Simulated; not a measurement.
# P2Tm2Ti2, r2SCAN +U: a self-consistent calculation at fixed positions

Program: an electronic-structure code (development build), plane waves with its own PAW datasets. The cell is a known structure type with other elements put in, then strained and with its atoms displaced. It was generated, and needn't be a real material.

## Input

Lengths are in Å, energies in eV and positions fractional. Keys for the starting density, mixing and convergence are left out.

```yaml
crystal:
  lattice:
    - [4.01659, -0.000254, -0.000177]
    - [-0.000254, 4.013505, -0.000325]
    - [-0.000335, -0.000615, 7.585676]
  atoms:
    - { symbol: P, position: [0.224883, 0.187929, 0.231256] }
    - { symbol: P, position: [0.736467, 0.784853, 0.783784] }
    - { symbol: Tm, position: [0.3023, 0.268205, 0.626553] }
    - { symbol: Tm, position: [0.662044, 0.774017, 0.326519] }
    - { symbol: Ti, position: [0.700705, 0.191535, 0.960485] }
    - { symbol: Ti, position: [0.262294, 0.773283, 0.039473] }
kpoints:
  mp_grid: { grid: [5, 5, 3], shift: [0.0, 0.5, 0.0] }
magnetization:
  spin_polarized: false
scf:
  occupations: { method: fermi_dirac }
hamiltonian:
  pseudopotentials: { kind: paw }
  xc: r2scan
  hubbard:
    projectors: all-electron-ortho-atomic
    sites:
      - { species: Ti, l: d, u_eff: 4.31 }
      - { species: Tm, l: f, u_eff: 5.54 }
basis:
  ecutwfc: 500
```

## Result

- Free energy: -32362.8489 eV per cell, -5393.8082 eV per atom (its zero depends on the PAW datasets)
- Energy extrapolated to zero smearing: -32362.6811 eV per cell
- Valence electrons: 80
- k-points at the start of the run: 38
- Spin: not polarised

Electrons near each atom are the smooth valence density's integral over a sphere (radii in Å: P 1.39, Tm 1.40, Ti 1.40). The spheres may overlap, only waves up to 11 Å⁻¹ are summed, and the values aren't ionic charges.

| Atom | Electrons |
|---|---|
| P 1 | 4.91 |
| P 2 | 4.87 |
| Tm 3 | 20.81 |
| Tm 4 | 20.99 |
| Ti 5 | 11.18 |
| Ti 6 | 11.19 |

Eigenvalues of the Hubbard occupation matrices (for one spin):

- Tm 3 4f: 0.33 1.00 1.00 1.00 1.00 1.00 1.00
- Tm 4 4f: 0.31 1.00 1.00 1.00 1.00 1.00 1.00
- Ti 5 3d: 0.13 0.17 0.23 0.33 0.57
- Ti 6 3d: 0.13 0.14 0.22 0.33 0.65

Long-wave Fourier components of the smooth valence density, as its integral over the cell times exp(-iG·r), in electrons:

| h k l | d, Å | Re | Im |
|---|---|---|---|
| 0 0 1 | 7.586 | -2.14 | -3.77 |
| 1 0 0 | 4.017 | -18.7 | -2.11 |
| 0 1 0 | 4.013 | 7.04 | 0.58 |
| 0 0 2 | 3.793 | -0.61 | -2.67 |
| 1 0 -1 | 3.550 | -10.8 | 1.53 |
| 1 0 1 | 3.550 | 20.8 | 7.51 |
| 0 1 -1 | 3.548 | -22.0 | 8.52 |
| 0 1 1 | 3.547 | 31.0 | 1.12 |
| 1 -1 0 | 2.839 | 15.8 | 6.63 |
| 1 1 0 | 2.839 | -18.8 | 2.72 |
| 1 0 -2 | 2.758 | 34.0 | -4.79 |
| 1 0 2 | 2.757 | -29.7 | -9.70 |
| 0 1 -2 | 2.757 | 22.5 | -12.1 |
| 0 1 2 | 2.756 | -20.7 | -3.48 |

This state isn't known to be the ground state.
